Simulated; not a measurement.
# Ni2Nd2Ga4, PBE: a self-consistent calculation at fixed positions

Program: an electronic-structure code (development build), plane waves with its own PAW datasets. The cell is a crystal's, with a point defect. It was generated, and needn't be a real material.

## Input

Lengths are in Å, energies in eV and positions fractional. Keys for the starting density, mixing and convergence are left out.

```yaml
crystal:
  lattice:
    - [4.467328, -0.025845, -0.013839]
    - [2.287807, -8.845724, -0.182808]
    - [0.013644, -0.082777, -4.206679]
  atoms:
    - { symbol: Ni, position: [0.409573, 0.186296, 0.477265] }
    - { symbol: Ni, position: [0.601134, 0.816856, 0.533026] }
    - { symbol: Nd, position: [0.005977, 0.997702, 0.537489] }
    - { symbol: Nd, position: [0.138085, 0.726649, 0.006247] }
    - { symbol: Ga, position: [0.827982, 0.256483, 0.992205] }
    - { symbol: Ga, position: [0.260487, 0.431639, 0.486218] }
    - { symbol: Ga, position: [0.713308, 0.586254, 0.502038] }
    - { symbol: Ga, position: [0.486199, 0.009915, 0.996497] }
kpoints:
  mp_grid: { grid: [4, 2, 4], shift: [0.5, 0.0, 0.5] }
magnetization:
  spin_polarized: false
scf:
  occupations: { method: fermi_dirac }
  lower_state_search: "off"
hamiltonian:
  pseudopotentials: { kind: paw }
  xc: pbe
basis:
  ecutwfc: 420
```

## Result

- Free energy: -41471.5507 eV per cell, -5183.9438 eV per atom (its zero depends on the PAW datasets)
- Energy extrapolated to zero smearing: -41471.0128 eV per cell
- Valence electrons: 116
- k-points at the start of the run: 16
- Spin: not polarised

Electrons near each atom are the smooth valence density's integral over a sphere (radii in Å: Ni 1.38, Nd 1.40, Ga 1.40). The spheres may overlap, only waves up to 11 Å⁻¹ are summed, and the values aren't ionic charges.

| Atom | Electrons |
|---|---|
| Ni 1 | 17.68 |
| Ni 2 | 17.94 |
| Nd 3 | 11.78 |
| Nd 4 | 11.57 |
| Ga 5 | 11.66 |
| Ga 6 | 12.09 |
| Ga 7 | 12.34 |
| Ga 8 | 12.11 |

Long-wave Fourier components of the smooth valence density, as its integral over the cell times exp(-iG·r), in electrons:

| h k l | d, Å | Re | Im |
|---|---|---|---|
| 0 1 0 | 8.827 | 14.7 | 0.64 |
| 0 2 0 | 4.414 | -8.94 | -3.79 |
| 1 1 0 | 4.343 | -19.5 | 2.07 |
| 1 0 0 | 4.319 | -19.1 | 1.65 |
| 0 0 1 | 4.204 | -30.3 | 2.79 |
| 0 1 1 | 3.855 | 2.06 | 0.10 |
| 0 1 -1 | 3.739 | 11.0 | -6.76 |
| 1 2 0 | 3.578 | 4.98 | -4.32 |
| 1 -1 0 | 3.538 | -0.22 | -0.32 |
| 0 2 1 | 3.106 | -7.78 | -0.98 |
| 1 1 1 | 3.044 | 29.3 | 0.35 |
| 1 0 -1 | 3.018 | 22.0 | 1.17 |
| 1 0 1 | 3.007 | 13.8 | 2.77 |
| 1 1 -1 | 2.997 | 21.6 | -1.63 |

This state isn't known to be the ground state.
